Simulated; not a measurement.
# S8Gd4Cd2P, r2SCAN: a self-consistent calculation at fixed positions

Program: an electronic-structure code (development build), plane waves with its own PAW datasets. The cell is a crystal's, with a point defect. It was generated, and needn't be a real material.

## Input

Lengths are in Å, energies in eV and positions fractional. Keys for the starting density, mixing and convergence are left out.

```yaml
crystal:
  lattice:
    - [-0.000524, 5.630698, 5.642173]
    - [5.627142, -0.000547, 5.642197]
    - [5.638561, 5.642141, -0.011966]
  atoms:
    - { symbol: S, position: [0.389458, 0.382418, 0.370882] }
    - { symbol: S, position: [0.369152, 0.874618, 0.867721] }
    - { symbol: S, position: [0.389358, 0.360913, 0.873845] }
    - { symbol: S, position: [0.869662, 0.392132, 0.875955] }
    - { symbol: S, position: [0.890991, 0.350895, 0.359516] }
    - { symbol: S, position: [0.87573, 0.846127, 0.887323] }
    - { symbol: S, position: [0.360212, 0.868009, 0.386265] }
    - { symbol: S, position: [0.859376, 0.870274, 0.367994] }
    - { symbol: Gd, position: [0.613694, 0.627122, 0.637205] }
    - { symbol: Gd, position: [0.133935, 0.637899, 0.610133] }
    - { symbol: Gd, position: [0.627157, 0.628017, 0.114234] }
    - { symbol: Gd, position: [0.626427, 0.100876, 0.646018] }
    - { symbol: Cd, position: [0.008896, 0.979131, 0.995268] }
    - { symbol: Cd, position: [0.265249, 0.243097, 0.256683] }
    - { symbol: P, position: [0.014686, 0.234682, 0.149603] }
kpoints:
  mp_grid: { grid: [3, 3, 3], shift: [0.5, 0.5, 0.0] }
magnetization:
  spin_polarized: false
scf:
  occupations: { method: gaussian, width: 0.022 }
  lower_state_search: standard
hamiltonian:
  pseudopotentials: { kind: paw }
  xc: r2scan
basis:
  ecutwfc: 500
```

## Result

- Free energy: -61915.7423 eV per cell, -4127.7162 eV per atom (its zero depends on the PAW datasets)
- Energy extrapolated to zero smearing: -61915.7405 eV per cell
- Valence electrons: 165
- k-points at the start of the run: 14
- Spin: not polarised

Electrons near each atom are the smooth valence density's integral over a sphere (radii in Å: S 1.32, Gd 1.40, Cd 1.40, P 1.39). The spheres may overlap, only waves up to 11 Å⁻¹ are summed, and the values aren't ionic charges.

| Atom | Electrons |
|---|---|
| S 1 | 5.43 |
| S 2 | 5.51 |
| S 3 | 5.40 |
| S 4 | 5.41 |
| S 5 | 5.75 |
| S 6 | 5.50 |
| S 7 | 5.47 |
| S 8 | 5.40 |
| Gd 9 | 15.85 |
| Gd 10 | 15.83 |
| Gd 11 | 15.89 |
| Gd 12 | 15.82 |
| Cd 13 | 18.86 |
| Cd 14 | 18.89 |
| P 15 | 4.82 |

Long-wave Fourier components of the smooth valence density, as its integral over the cell times exp(-iG·r), in electrons:

| h k l | d, Å | Re | Im |
|---|---|---|---|
| 0 0 1 | 6.525 | 0.34 | 2.77 |
| 0 1 0 | 6.508 | -0.55 | 6.26 |
| 1 0 0 | 6.508 | -3.43 | 1.58 |
| 1 1 1 | 6.507 | -6.13 | -5.68 |
| 1 1 0 | 5.648 | 0.21 | -1.45 |
| 1 0 1 | 5.637 | -0.34 | -0.84 |
| 0 1 1 | 5.633 | -6.82 | 0.21 |
| 0 1 -1 | 3.994 | 33.5 | -1.94 |
| 1 0 -1 | 3.993 | 32.9 | 7.92 |
| 1 1 2 | 3.988 | 28.0 | 0.25 |
| 2 1 1 | 3.986 | 28.5 | -1.76 |
| 1 2 1 | 3.984 | 28.8 | 4.28 |
| 1 -1 0 | 3.981 | 31.6 | -0.83 |
| 1 1 -1 | 3.409 | 29.1 | -31.4 |

This state isn't known to be the ground state.
